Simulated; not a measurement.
# Os2, r2SCAN: a self-consistent calculation at fixed positions

Program: an electronic-structure code (development build), plane waves with its own PAW datasets. The cell matches entry 8104267 of the Crystallography Open Database, at 0.976 times its volume per atom.

## Input

Lengths are in Å, energies in eV and positions fractional. Keys for the starting density, mixing and convergence are left out.

```yaml
crystal:
  lattice:
    - [2.70752102, 0.0, 0.0]
    - [-1.35376051, 2.34478581, 0.0]
    - [0.0, 0.0, 4.27522112]
  atoms:
    - { symbol: Os, position: [0.3333, 0.6667, 0.25] }
    - { symbol: Os, position: [0.6666, 0.3333, 0.75] }
kpoints:
  mp_grid: { grid: [8, 8, 4], shift: [0.0, 0.0, 0.5] }
magnetization:
  spin_polarized: false
scf:
  occupations: { method: fermi_dirac }
  lower_state_search: "off"
hamiltonian:
  pseudopotentials: { kind: paw }
  xc: r2scan
basis:
  ecutwfc: 500
```

## Result

- Free energy: -22795.2718 eV per cell, -11397.6359 eV per atom (its zero depends on the PAW datasets)
- Energy extrapolated to zero smearing: -22795.2571 eV per cell
- Valence electrons: 32
- k-points at the start of the run: 42
- Spin: not polarised

Electrons near each atom are the smooth valence density's integral over a sphere (radii in Å: Os 1.40). The spheres may overlap, only waves up to 11 Å⁻¹ are summed, and the values aren't ionic charges.

| Atom | Electrons |
|---|---|
| Os 1 | 15.32 |
| Os 2 | 15.32 |

Long-wave Fourier components of the smooth valence density, as its integral over the cell times exp(-iG·r), in electrons:

| h k l | d, Å | Re | Im |
|---|---|---|---|
| 0 1 0 | 2.345 | -6.63 | 0.00 |
| 1 0 0 | 2.345 | -6.64 | 0.00 |
| 1 -1 0 | 2.345 | -6.64 | 0.00 |
| 0 0 2 | 2.138 | -11.4 | 0.00 |
| 0 1 1 | 2.056 | 9.23 | 0.00 |
| 0 1 -1 | 2.056 | -9.23 | 0.00 |
| 1 0 1 | 2.056 | -9.23 | 0.00 |
| 1 0 -1 | 2.056 | 9.23 | 0.00 |
| 1 -1 1 | 2.056 | 9.23 | 0.00 |
| 1 -1 -1 | 2.056 | -9.23 | 0.00 |
| 0 1 2 | 1.580 | 2.97 | 0.00 |
| 0 1 -2 | 1.580 | 2.97 | 0.00 |
| 1 0 2 | 1.580 | 2.97 | 0.00 |
| 1 0 -2 | 1.580 | 2.97 | 0.00 |

This state isn't known to be the ground state.
